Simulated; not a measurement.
# As4N2, PBEsol with spin-orbit coupling: a self-consistent calculation at fixed positions

Program: an electronic-structure code (development build), plane waves with its own PAW datasets. The cell is a known structure type with other elements put in, at an estimated volume. It was generated, and needn't be a real material.

## Input

Lengths are in Å, energies in eV and positions fractional. Keys for the starting density, mixing and convergence are left out.

```yaml
crystal:
  lattice:
    - [0.0, 4.476015, 0.0]
    - [4.476015, 0.0, 0.0]
    - [2.238008, 2.238008, -4.262872]
  atoms:
    - { symbol: As, position: [0.258, 0.258, 0.484] }
    - { symbol: As, position: [0.008, 0.508, 0.984] }
    - { symbol: As, position: [0.492, 0.992, 0.016] }
    - { symbol: As, position: [0.742, 0.742, 0.516] }
    - { symbol: "N", position: [0.0, 0.0, 0.0] }
    - { symbol: "N", position: [0.75, 0.25, 0.5] }
kpoints:
  mp_grid: { grid: [5, 5, 4], shift: [0.0, 0.0, 0.5] }
magnetization:
  noncollinear: true
  spin_orbit: true
scf:
  occupations: { method: fermi_dirac }
hamiltonian:
  pseudopotentials: { kind: paw_fr }
  xc: pbesol
basis:
  ecutwfc: 420
```

## Result

- Free energy: -20004.7255 eV per cell, -3334.1209 eV per atom (its zero depends on the PAW datasets)
- Energy extrapolated to zero smearing: -20004.6874 eV per cell
- Valence electrons: 70
- k-points at the start of the run: 30
- Spin: spinor wavefunctions, with every site's spin moment under 0.01 μB

Electrons near each atom are the smooth valence density's integral over a sphere (radii in Å: As 1.40, N 1.02). The spheres may overlap, only waves up to 11 Å⁻¹ are summed, and the values aren't ionic charges.

| Atom | Electrons |
|---|---|
| As 1 | 13.93 |
| As 2 | 13.93 |
| As 3 | 13.93 |
| As 4 | 13.93 |
| N 5 | 4.76 |
| N 6 | 4.76 |

Long-wave Fourier components of the smooth valence density, as its integral over the cell times exp(-iG·r), in electrons:

| h k l | d, Å | Re | Im |
|---|---|---|---|
| 0 1 0 | 3.963 | 2.71 | -2.71 |
| 0 1 1 | 3.963 | 2.72 | 2.72 |
| 1 0 0 | 3.963 | 2.71 | 2.71 |
| 1 0 1 | 3.963 | 2.72 | -2.72 |
| 1 1 0 | 2.541 | -29.4 | 0.00 |
| 1 1 2 | 2.541 | -29.4 | 0.00 |
| 1 -1 1 | 2.541 | -29.4 | 0.00 |
| 1 -1 -1 | 2.541 | -29.4 | 0.00 |
| 0 1 2 | 2.399 | 5.21 | -5.21 |
| 0 1 -1 | 2.399 | 5.21 | 5.21 |
| 1 0 2 | 2.399 | 5.21 | 5.21 |
| 1 0 -1 | 2.399 | 5.21 | -5.21 |
| 0 2 1 | 2.238 | 36.7 | 0.00 |
| 2 0 1 | 2.238 | 36.7 | 0.00 |

This state isn't known to be the ground state.
